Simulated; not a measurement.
# S4GaInCd, BLYP: a self-consistent calculation at fixed positions

Program: an electronic-structure code (development build), plane waves with its own PAW datasets. The cell is strained, with displaced atoms. It was generated, and needn't be a real material.

## Input

Lengths are in Å, energies in eV and positions fractional. Keys for the starting density, mixing and convergence are left out.

```yaml
crystal:
  lattice:
    - [3.908955, -0.072244, -0.128093]
    - [-2.017043, 3.554501, -0.009719]
    - [-0.416343, -0.276852, 12.396316]
  atoms:
    - { symbol: S, position: [0.970848, 0.984576, 0.328814] }
    - { symbol: S, position: [0.309773, 0.648341, 0.066215] }
    - { symbol: Ga, position: [0.352099, 0.683248, 0.293403] }
    - { symbol: In, position: [0.377143, 0.722818, 0.812886] }
    - { symbol: Cd, position: [0.057693, 0.02354, 0.536182] }
    - { symbol: S, position: [0.674825, 0.330878, 0.905752] }
    - { symbol: S, position: [0.324868, 0.587897, 0.626595] }
kpoints:
  mp_grid: { grid: [5, 5, 2], shift: [0.5, 0.0, 0.5] }
magnetization:
  spin_polarized: false
scf:
  occupations: { method: cold, width: 0.0102 }
  lower_state_search: "off"
hamiltonian:
  pseudopotentials: { kind: paw }
  xc: blyp
basis:
  ecutwfc: 420
```

## Result

- Free energy: -21302.6215 eV per cell, -3043.2316 eV per atom (its zero depends on the PAW datasets)
- Energy extrapolated to zero smearing: -21302.6215 eV per cell
- Valence electrons: 70
- k-points at the start of the run: 25
- Spin: not polarised

Electrons near each atom are the smooth valence density's integral over a sphere (radii in Å: S 1.32, Ga 1.40, In 1.40, Cd 1.40). The spheres may overlap, only waves up to 11 Å⁻¹ are summed, and the values aren't ionic charges.

| Atom | Electrons |
|---|---|
| S 1 | 5.51 |
| S 2 | 4.95 |
| Ga 3 | 12.13 |
| In 4 | 11.57 |
| Cd 5 | 18.86 |
| S 6 | 5.23 |
| S 7 | 5.54 |

Long-wave Fourier components of the smooth valence density, as its integral over the cell times exp(-iG·r), in electrons:

| h k l | d, Å | Re | Im |
|---|---|---|---|
| 0 0 1 | 12.367 | -14.1 | 3.63 |
| 0 0 2 | 6.183 | 0.81 | 5.92 |
| 0 0 3 | 4.122 | -6.35 | 16.5 |
| 0 1 0 | 3.514 | 6.04 | 16.9 |
| 1 -1 0 | 3.467 | 4.30 | 15.9 |
| 0 1 -1 | 3.421 | -19.1 | 0.68 |
| 1 -1 -1 | 3.372 | -21.5 | 1.14 |
| 1 0 0 | 3.356 | 1.00 | -20.8 |
| 0 1 1 | 3.341 | -12.7 | 2.33 |
| 1 -1 1 | 3.306 | -15.2 | 1.37 |
| 1 0 -1 | 3.306 | -15.2 | 7.11 |
| 1 0 1 | 3.176 | -17.1 | 5.21 |
| 0 1 -2 | 3.116 | 18.9 | -9.87 |
| 0 0 4 | 3.092 | 6.18 | -30.1 |

This state isn't known to be the ground state.
